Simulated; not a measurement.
# Si4Sr2Pd4, a composed functional: a self-consistent calculation at fixed positions

Program: an electronic-structure code (development build), plane waves with its own PAW datasets. The cell is strained, with displaced atoms. It was generated, and needn't be a real material.

## Input

Lengths are in Å, energies in eV and positions fractional. Keys for the starting density, mixing and convergence are left out.

```yaml
crystal:
  lattice:
    - [-2.219329, 2.240823, 4.998045]
    - [4.49369, -0.000579, 0.024269]
    - [2.218171, 6.571209, -4.932539]
  atoms:
    - { symbol: Si, position: [0.077069, 0.340604, 0.326883] }
    - { symbol: Si, position: [0.51711, 0.408533, 0.829737] }
    - { symbol: Si, position: [0.44665, 0.624915, 0.233612] }
    - { symbol: Si, position: [0.903472, 0.576098, 0.721546] }
    - { symbol: Sr, position: [0.975958, 0.013968, 0.00272] }
    - { symbol: Sr, position: [0.495753, 0.988881, 0.488159] }
    - { symbol: Pd, position: [0.084051, 0.253332, 0.627306] }
    - { symbol: Pd, position: [0.654567, 0.271328, 0.124651] }
    - { symbol: Pd, position: [0.342533, 0.697622, 0.912738] }
    - { symbol: Pd, position: [0.843646, 0.71688, 0.376297] }
kpoints:
  mp_grid: { grid: [4, 5, 3], shift: [0.5, 0.5, 0.0] }
magnetization:
  spin_polarized: false
scf:
  occupations: { method: fermi_dirac, width: 0.0135 }
  lower_state_search: "off"
hamiltonian:
  pseudopotentials: { kind: paw }
  xc:
    exchange: { pbe: { weight: 1.0, kappa: 1.086, mu: 0.1379 } }
    correlation: pbe
basis:
  ecutwfc: 420
```

## Result

- Free energy: -37132.7838 eV per cell, -3713.2784 eV per atom (its zero depends on the PAW datasets)
- Energy extrapolated to zero smearing: -37132.7821 eV per cell
- Valence electrons: 108
- k-points at the start of the run: 30
- Spin: not polarised

Electrons near each atom are the smooth valence density's integral over a sphere (radii in Å: Si 1.40, Sr 1.40, Pd 1.40). The spheres may overlap, only waves up to 11 Å⁻¹ are summed, and the values aren't ionic charges.

| Atom | Electrons |
|---|---|
| Si 1 | 3.41 |
| Si 2 | 3.49 |
| Si 3 | 3.57 |
| Si 4 | 3.25 |
| Sr 5 | 8.09 |
| Sr 6 | 8.10 |
| Pd 7 | 17.31 |
| Pd 8 | 17.33 |
| Pd 9 | 17.37 |
| Pd 10 | 17.39 |

Long-wave Fourier components of the smooth valence density, as its integral over the cell times exp(-iG·r), in electrons:

| h k l | d, Å | Re | Im |
|---|---|---|---|
| 0 0 1 | 8.018 | 2.39 | -3.70 |
| 1 0 0 | 5.350 | 4.05 | 5.57 |
| 1 0 -1 | 4.993 | -43.3 | -9.89 |
| 0 1 0 | 4.115 | -3.18 | -1.51 |
| 1 -1 -1 | 4.081 | 8.71 | 0.62 |
| 1 0 1 | 4.053 | 8.77 | 1.55 |
| 0 0 2 | 4.009 | 12.7 | 1.34 |
| 0 1 1 | 3.937 | -0.10 | 0.15 |
| 1 -1 0 | 3.923 | -1.26 | 6.35 |
| 1 0 -2 | 3.618 | -7.12 | 0.57 |
| 0 1 -1 | 3.436 | -5.50 | 1.04 |
| 1 -1 -2 | 3.405 | -6.40 | -0.09 |
| 1 -1 1 | 3.147 | -33.0 | 2.36 |
| 0 1 2 | 3.145 | -33.8 | 0.73 |

This state isn't known to be the ground state.
